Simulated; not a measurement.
# Pt6Cr2, r2SCAN: a self-consistent calculation at fixed positions

Program: an electronic-structure code (development build), plane waves with its own PAW datasets. The cell is a slab in vacuum. It was generated, and needn't be a real material.

## Input

Lengths are in Å, energies in eV and positions fractional. Keys for the starting density, mixing and convergence are left out.

```yaml
crystal:
  lattice:
    - [3.803232, 0.0, 0.0]
    - [0.062098, 3.8201, 0.0]
    - [0.0, 0.0, 20.966432]
  atoms:
    - { symbol: Pt, position: [0.00566, 0.497779, 0.049343] }
    - { symbol: Pt, position: [0.005287, 0.479015, 0.22213] }
    - { symbol: Pt, position: [0.541711, 0.061005, 0.047776] }
    - { symbol: Pt, position: [0.525852, 0.945683, 0.237304] }
    - { symbol: Pt, position: [0.526012, 0.54072, 0.132917] }
    - { symbol: Pt, position: [0.467463, 0.525869, 0.323139] }
    - { symbol: Cr, position: [0.017612, 0.015602, 0.142946] }
    - { symbol: Cr, position: [0.969917, 0.987001, 0.328519] }
kpoints:
  mp_grid: { grid: [5, 5, 1], shift: [0.0, 0.0, 0.0] }
magnetization:
  spin_polarized: false
scf:
  occupations: { method: fermi_dirac }
  lower_state_search: "off"
hamiltonian:
  pseudopotentials: { kind: paw }
  xc: r2scan
basis:
  ecutwfc: 500
```

## Result

- Free energy: -81980.5222 eV per cell, -10247.5653 eV per atom (its zero depends on the PAW datasets)
- Energy extrapolated to zero smearing: -81980.2910 eV per cell
- Valence electrons: 136
- k-points at the start of the run: 13
- Spin: not polarised

Electrons near each atom are the smooth valence density's integral over a sphere (radii in Å: Pt 1.40, Cr 1.40). The spheres may overlap, only waves up to 11 Å⁻¹ are summed, and the values aren't ionic charges.

| Atom | Electrons |
|---|---|
| Pt 1 | 17.17 |
| Pt 2 | 17.29 |
| Pt 3 | 17.14 |
| Pt 4 | 17.33 |
| Pt 5 | 17.38 |
| Pt 6 | 17.10 |
| Cr 7 | 13.60 |
| Cr 8 | 13.11 |

Long-wave Fourier components of the smooth valence density, as the integral over the cell of the density times exp(-iG·r), in electrons:

| h k l | d, Å | Re | Im |
|---|---|---|---|
| 0 0 1 | 20.966 | 44.6 | -98.1 |
| 0 0 2 | 10.483 | -27.5 | -33.7 |
| 0 0 3 | 6.989 | 11.9 | -6.82 |
| 0 0 4 | 5.242 | 1.90 | -31.2 |
| 0 0 5 | 4.193 | -9.69 | -8.37 |
| 0 1 0 | 3.820 | -5.85 | 2.83 |
| 1 0 0 | 3.803 | -3.97 | 4.88 |
| 0 1 1 | 3.758 | 2.25 | -0.55 |
| 0 1 -1 | 3.758 | -8.57 | -8.58 |
| 1 0 1 | 3.742 | 2.97 | 6.88 |
| 1 0 -1 | 3.742 | -2.12 | 0.65 |
| 0 1 2 | 3.589 | -2.80 | -4.66 |
| 0 1 -2 | 3.589 | 2.90 | -12.1 |
| 1 0 2 | 3.575 | 4.43 | -0.71 |

This state isn't known to be the ground state. Spin polarisation was switched off, and a magnetic state may lie much lower.
